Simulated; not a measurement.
# Pt3Lu, r2SCAN: a self-consistent calculation at fixed positions

Program: an electronic-structure code (development build), plane waves with its own PAW datasets. The cell is a crystal's, with a point defect. It was generated, and needn't be a real material.

## Input

Lengths are in Å, energies in eV and positions fractional. Keys for the starting density, mixing and convergence are left out.

```yaml
crystal:
  lattice:
    - [3.904194, 0.065618, 0.032245]
    - [0.065618, 3.943206, -0.029272]
    - [0.032245, -0.029272, 4.042205]
  atoms:
    - { symbol: Pt, position: [0.925539, 0.522989, 0.529548] }
    - { symbol: Lu, position: [0.443817, 0.028041, 0.526548] }
    - { symbol: Pt, position: [0.517577, 0.500521, 0.047259] }
    - { symbol: Pt, position: [0.026771, 0.953113, 0.989942] }
kpoints:
  mp_grid: { grid: [5, 5, 5], shift: [0.5, 0.0, 0.5] }
magnetization:
  spin_polarized: false
scf:
  occupations: { method: fermi_dirac }
  lower_state_search: "off"
hamiltonian:
  pseudopotentials: { kind: paw }
  xc: r2scan
basis:
  ecutwfc: 500
```

## Result

- Free energy: -52356.9893 eV per cell, -13089.2473 eV per atom (its zero depends on the PAW datasets)
- Energy extrapolated to zero smearing: -52356.9494 eV per cell
- Valence electrons: 79
- k-points at the start of the run: 63
- Spin: not polarised

Electrons near each atom are the smooth valence density's integral over a sphere (radii in Å: Pt 1.40, Lu 1.40). The spheres may overlap, only waves up to 11 Å⁻¹ are summed, and the values aren't ionic charges.

| Atom | Electrons |
|---|---|
| Pt 1 | 17.37 |
| Lu 2 | 23.41 |
| Pt 3 | 17.32 |
| Pt 4 | 17.35 |

Long-wave Fourier components of the smooth valence density, as its integral over the cell times exp(-iG·r), in electrons:

| h k l | d, Å | Re | Im |
|---|---|---|---|
| 0 0 1 | 4.042 | -6.53 | 2.71 |
| 0 1 0 | 3.941 | 5.69 | 2.35 |
| 1 0 0 | 3.902 | -6.72 | -1.61 |
| 0 1 -1 | 2.843 | -6.15 | -0.08 |
| 1 0 1 | 2.831 | 7.26 | 3.19 |
| 1 1 0 | 2.821 | -5.69 | -6.08 |
| 0 1 1 | 2.801 | -6.09 | 8.84 |
| 1 0 -1 | 2.784 | 6.13 | -2.25 |
| 1 -1 0 | 2.728 | -3.41 | -19.4 |
| 1 1 1 | 2.314 | 37.6 | -0.44 |
| 1 1 -1 | 2.312 | 36.4 | 10.7 |
| 1 -1 1 | 2.284 | 35.0 | 2.12 |
| 1 -1 -1 | 2.238 | 30.1 | 12.0 |
| 0 0 2 | 2.021 | 29.8 | -9.33 |

This state isn't known to be the ground state.
